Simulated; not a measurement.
# In2Rb2Br6, PBE: a self-consistent calculation at fixed positions

Program: an electronic-structure code (development build), plane waves with its own PAW datasets. The cell is a slab in vacuum. It was generated, and needn't be a real material.

## Input

Lengths are in Å, energies in eV and positions fractional. Keys for the starting density, mixing and convergence are left out.

```yaml
crystal:
  lattice:
    - [7.484879, 0.0, 0.0]
    - [-3.75249, 6.572985, 0.0]
    - [0.0, 0.0, 21.91733033]
  atoms:
    - { symbol: In, position: [0.010087, 0.017571, 0.61217904] }
    - { symbol: In, position: [0.986046, 0.976954, 0.45824751] }
    - { symbol: Rb, position: [0.327218, 0.676572, 0.536663] }
    - { symbol: Rb, position: [0.654853, 0.336969, 0.39224533] }
    - { symbol: Br, position: [0.171553, 0.320267, 0.38782096] }
    - { symbol: Br, position: [0.851602, 0.183519, 0.53864582] }
    - { symbol: Br, position: [0.676784, 0.850192, 0.39105881] }
    - { symbol: Br, position: [0.830849, 0.659548, 0.54396092] }
    - { symbol: Br, position: [0.164124, 0.824504, 0.39386719] }
    - { symbol: Br, position: [0.331155, 0.137104, 0.54025849] }
kpoints:
  mp_grid: { grid: [3, 3, 1], shift: [0.0, 0.5, 0.0] }
magnetization:
  spin_polarized: false
scf:
  occupations: { method: methfessel_paxton, width: 0.1289 }
  lower_state_search: "off"
hamiltonian:
  pseudopotentials: { kind: paw }
  xc: pbe
efield:
  axis: 3
  dipole_correction: true
basis:
  ecutwfc: 420
```

## Result

- Free energy: -34440.2214 eV per cell, -3444.0221 eV per atom (its zero depends on the PAW datasets)
- Energy extrapolated to zero smearing: -34440.2214 eV per cell
- Valence electrons: 86
- k-points at the start of the run: 5
- Spin: not polarised

Electrons near each atom are the smooth valence density's integral over a sphere (radii in Å: In 1.40, Rb 1.40, Br 1.40). The spheres may overlap, only waves up to 11 Å⁻¹ are summed, and the values aren't ionic charges.

| Atom | Electrons |
|---|---|
| In 1 | 11.45 |
| In 2 | 11.37 |
| Rb 3 | 7.43 |
| Rb 4 | 7.42 |
| Br 5 | 6.05 |
| Br 6 | 6.10 |
| Br 7 | 6.11 |
| Br 8 | 6.08 |
| Br 9 | 6.09 |
| Br 10 | 6.12 |

Long-wave Fourier components of the smooth valence density, as its integral over the cell times exp(-iG·r), in electrons:

| h k l | d, Å | Re | Im |
|---|---|---|---|
| 0 0 1 | 21.917 | -73.6 | -6.39 |
| 0 0 2 | 10.959 | 42.9 | 8.17 |
| 0 0 3 | 7.306 | -9.07 | -3.84 |
| 0 1 0 | 6.573 | 22.1 | 0.46 |
| 1 -1 0 | 6.509 | 20.3 | -1.39 |
| 1 0 0 | 6.500 | 21.8 | -0.48 |
| 0 1 1 | 6.296 | -19.0 | 3.42 |
| 0 1 -1 | 6.296 | -18.6 | -5.55 |
| 1 -1 1 | 6.239 | -17.9 | 5.03 |
| 1 -1 -1 | 6.239 | -15.9 | -2.59 |
| 1 0 1 | 6.232 | -17.1 | 5.49 |
| 1 0 -1 | 6.232 | -19.9 | -4.50 |
| 0 1 2 | 5.637 | 10.9 | -2.96 |
| 0 1 -2 | 5.637 | 10.4 | 7.89 |

This state isn't known to be the ground state.
